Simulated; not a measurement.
# O2NiNa, a composed functional: a self-consistent calculation at fixed positions

Program: an electronic-structure code (development build), plane waves with its own PAW datasets. The cell is strained, with displaced atoms. It was generated, and needn't be a real material.

## Input

Lengths are in Å, energies in eV and positions fractional. Keys for the starting density, mixing and convergence are left out.

```yaml
crystal:
  lattice:
    - [0.000758, 2.784865, 0.102247]
    - [2.717972, -1.391726, -0.055902]
    - [-0.711733, 1.205055, -5.149278]
  atoms:
    - { symbol: O, position: [0.272661, 0.751562, 0.208057] }
    - { symbol: O, position: [0.71077, 0.197797, 0.789406] }
    - { symbol: Ni, position: [0.975193, 0.99826, 0.008003], spin: 2.0 }
    - { symbol: Na, position: [0.494608, 0.516805, 0.483811] }
kpoints:
  mp_grid: { grid: [7, 7, 4], shift: [0, 0, 0] }
magnetization:
  spin_polarized: true
scf:
  occupations: { method: fermi_dirac }
hamiltonian:
  pseudopotentials: { kind: paw }
  xc:
    exchange: hjs_pbesol
    correlation: pbesol
    exx: { coeff: 0.239, omega: 0.246 }
basis:
  ecutwfc: 420
```

## Result

- Free energy: -8416.6104 eV per cell, -2104.1526 eV per atom (its zero depends on the PAW datasets)
- Energy extrapolated to zero smearing: -8416.6103 eV per cell
- Valence electrons: 39
- k-points at the start of the run: 99
- Spin: collinear
- Total spin moment of the cell: about 1.0 μB

Electrons near each atom are the smooth valence density's integral over a sphere (radii in Å: O 0.95, Ni 1.38, Na 1.40). The spheres may overlap, only waves up to 11 Å⁻¹ are summed, and the values aren't ionic charges. The spin moments are the program's own, from other spheres that don't overlap.

| Atom | Electrons | Spin moment, μB |
|---|---|---|
| O 1 | 5.71 | 0.07 |
| O 2 | 5.67 | 0.03 |
| Ni 3 | 18.25 | 0.86 |
| Na 4 | 8.73 | 0.00 |

Long-wave Fourier components of the smooth valence density, as its integral over the cell times exp(-iG·r), in electrons:

| h k l | d, Å | Re | Im |
|---|---|---|---|
| 0 0 1 | 5.191 | 10.9 | -1.57 |
| 0 1 0 | 2.694 | 7.73 | 1.06 |
| 0 0 2 | 2.596 | 11.4 | -0.10 |
| 0 1 -1 | 2.534 | 11.2 | -1.61 |
| 1 0 0 | 2.465 | 4.34 | 1.57 |
| 1 -1 0 | 2.413 | 10.3 | 3.38 |
| 1 -1 1 | 2.410 | 4.30 | -0.14 |
| 1 0 1 | 2.330 | 10.2 | 1.60 |
| 0 1 1 | 2.270 | 24.1 | 0.67 |
| 1 0 -1 | 2.136 | 22.3 | 2.13 |
| 1 -1 -1 | 2.018 | 3.30 | 2.02 |
| 1 -1 2 | 2.013 | 20.9 | 1.76 |
| 0 1 -2 | 2.009 | 1.59 | 2.24 |
| 1 0 2 | 1.896 | 3.30 | -0.76 |

This state isn't known to be the ground state.
